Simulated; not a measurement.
# H2Si2Ga2Ca2, a composed functional: a self-consistent calculation at fixed positions

Program: an electronic-structure code (development build), plane waves with its own PAW datasets. The cell is strained, with displaced atoms. It was generated, and needn't be a real material.

## Input

Lengths are in Å, energies in eV and positions fractional. Keys for the starting density, mixing and convergence are left out.

```yaml
crystal:
  lattice:
    - [4.028681, -0.006474, -4.726289]
    - [-2.013179, 3.669209, 0.005814]
    - [4.018775, 0.003437, 4.71778]
  atoms:
    - { symbol: H, position: [0.384607, 0.374596, 0.318823] }
    - { symbol: H, position: [0.861352, 0.339916, 0.806863] }
    - { symbol: Si, position: [0.444932, 0.683417, 0.881453] }
    - { symbol: Si, position: [0.957505, 0.680042, 0.395608] }
    - { symbol: Ga, position: [0.044483, 0.30244, 0.600015] }
    - { symbol: Ga, position: [0.542935, 0.340657, 0.110466] }
    - { symbol: Ca, position: [0.024821, 0.031605, 0.032304] }
    - { symbol: Ca, position: [0.527752, 0.024465, 0.50782] }
kpoints:
  mp_grid: { grid: [3, 5, 3], shift: [0.0, 0.5, 0.5] }
magnetization:
  spin_polarized: false
scf:
  occupations: { method: fermi_dirac }
  lower_state_search: "off"
hamiltonian:
  pseudopotentials: { kind: paw }
  xc:
    exchange: { pbe: { weight: 1.0, kappa: 0.859, mu: 0.1251 } }
    correlation: lda
basis:
  ecutwfc: 420
```

## Result

- Free energy: -12473.4733 eV per cell, -1559.1842 eV per atom (its zero depends on the PAW datasets)
- Energy extrapolated to zero smearing: -12473.4722 eV per cell
- Valence electrons: 56
- k-points at the start of the run: 23
- Spin: not polarised

Electrons near each atom are the smooth valence density's integral over a sphere (radii in Å: H 0.66, Si 1.40, Ga 1.40, Ca 1.40). The spheres may overlap, only waves up to 11 Å⁻¹ are summed, and the values aren't ionic charges.

| Atom | Electrons |
|---|---|
| H 1 | 0.69 |
| H 2 | 0.67 |
| Si 3 | 3.34 |
| Si 4 | 3.41 |
| Ga 5 | 12.29 |
| Ga 6 | 12.26 |
| Ca 7 | 8.43 |
| Ca 8 | 8.45 |

Long-wave Fourier components of the smooth valence density, as its integral over the cell times exp(-iG·r), in electrons:

| h k l | d, Å | Re | Im |
|---|---|---|---|
| 1 0 0 | 5.654 | -0.04 | -0.07 |
| 0 0 1 | 5.649 | -0.84 | -1.60 |
| 1 0 -1 | 4.722 | -8.28 | -7.58 |
| 1 -1 0 | 3.827 | 2.30 | 0.96 |
| 0 1 -1 | 3.819 | -1.57 | 0.18 |
| 0 1 0 | 3.668 | 1.52 | -18.2 |
| 1 -1 1 | 3.529 | 0.69 | -17.4 |
| 1 0 1 | 3.527 | -2.11 | 10.9 |
| 1 -1 -1 | 2.900 | 25.0 | -7.68 |
| 1 1 -1 | 2.894 | 10.5 | 12.7 |
| 2 0 -1 | 2.876 | 0.05 | 1.99 |
| 1 0 -2 | 2.874 | 0.99 | 1.16 |
| 2 -1 0 | 2.831 | 11.5 | 13.0 |
| 2 0 0 | 2.827 | 26.5 | -10.3 |

This state isn't known to be the ground state.
